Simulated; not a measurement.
# CuCoO2P, PBE0: a self-consistent calculation at fixed positions

Program: an electronic-structure code (development build), plane waves with its own PAW datasets. The cell is a crystal's, with a point defect. It was generated, and needn't be a real material.

## Input

Lengths are in Å, energies in eV and positions fractional. Keys for the starting density, mixing and convergence are left out.

```yaml
crystal:
  lattice:
    - [0.789061, -3.186131, -0.003796]
    - [0.766474, -1.505146, -2.771034]
    - [5.974723, 3.156259, 0.040887]
  atoms:
    - { symbol: Cu, position: [0.970492, 0.004637, 0.990583], spin: 1.0 }
    - { symbol: Co, position: [0.979808, 0.499286, 0.493891], spin: 3.0 }
    - { symbol: O, position: [0.198526, 0.906116, 0.323498] }
    - { symbol: O, position: [0.767424, 0.135352, 0.676644] }
    - { symbol: P, position: [0.463272, 0.744287, 0.734624] }
kpoints:
  mp_grid: { grid: [4, 4, 2], shift: [0, 0, 0] }
magnetization:
  spin_polarized: true
scf:
  occupations: { method: fermi_dirac, width: 0.1277 }
hamiltonian:
  pseudopotentials: { kind: paw }
  xc: pbe0
basis:
  ecutwfc: 420
```

## Result

The hybrid ran on the mesh above. Its free energy and density were then corrected to a 7×6×3 mesh, by adding the change that a PBE run showed between the two meshes.

- Free energy: -13633.2456 eV per cell, -2726.6491 eV per atom (its zero depends on the PAW datasets)
- Valence electrons: 53
- k-points at the start of the run: 20
- Spin: collinear
- Total spin moment of the cell: about 2.3 μB

Electrons near each atom are the smooth valence density's integral over a sphere (radii in Å: Cu 1.40, Co 1.39, O 0.95, P 1.39). The spheres may overlap, only waves up to 11 Å⁻¹ are summed, and the values aren't ionic charges. The spin moments are the program's own, from other spheres that don't overlap.

| Atom | Electrons | Spin moment, μB |
|---|---|---|
| Cu 1 | 18.52 | 0.02 |
| Co 2 | 16.63 | 2.15 |
| O 3 | 5.57 | 0.17 |
| O 4 | 5.86 | -0.04 |
| P 5 | 5.40 | -0.02 |

Long-wave Fourier components of the smooth valence density, as its integral over the cell times exp(-iG·r), in electrons:

| h k l | d, Å | Re | Im |
|---|---|---|---|
| 0 0 1 | 6.502 | -3.35 | 4.14 |
| 0 0 2 | 3.251 | 20.4 | 2.62 |
| 1 1 0 | 2.803 | 9.12 | -0.98 |
| 1 0 -1 | 2.795 | 8.27 | 2.89 |
| 0 1 0 | 2.771 | 8.21 | 0.19 |
| 1 1 -1 | 2.724 | 25.8 | 2.29 |
| 1 0 0 | 2.721 | 25.9 | 3.86 |
| 0 1 1 | 2.679 | 26.3 | 0.42 |
| 1 1 1 | 2.446 | 18.0 | 5.09 |
| 1 0 -2 | 2.438 | 18.4 | 0.81 |
| 0 1 -1 | 2.437 | 18.3 | -0.62 |
| 1 1 -2 | 2.297 | -4.83 | 0.60 |
| 1 0 1 | 2.297 | -4.92 | 0.04 |
| 0 1 2 | 2.260 | -4.70 | 0.64 |

This state isn't known to be the ground state. A hybrid can settle in a wrong state on a partly filled d or f shell, so these values are doubtful.
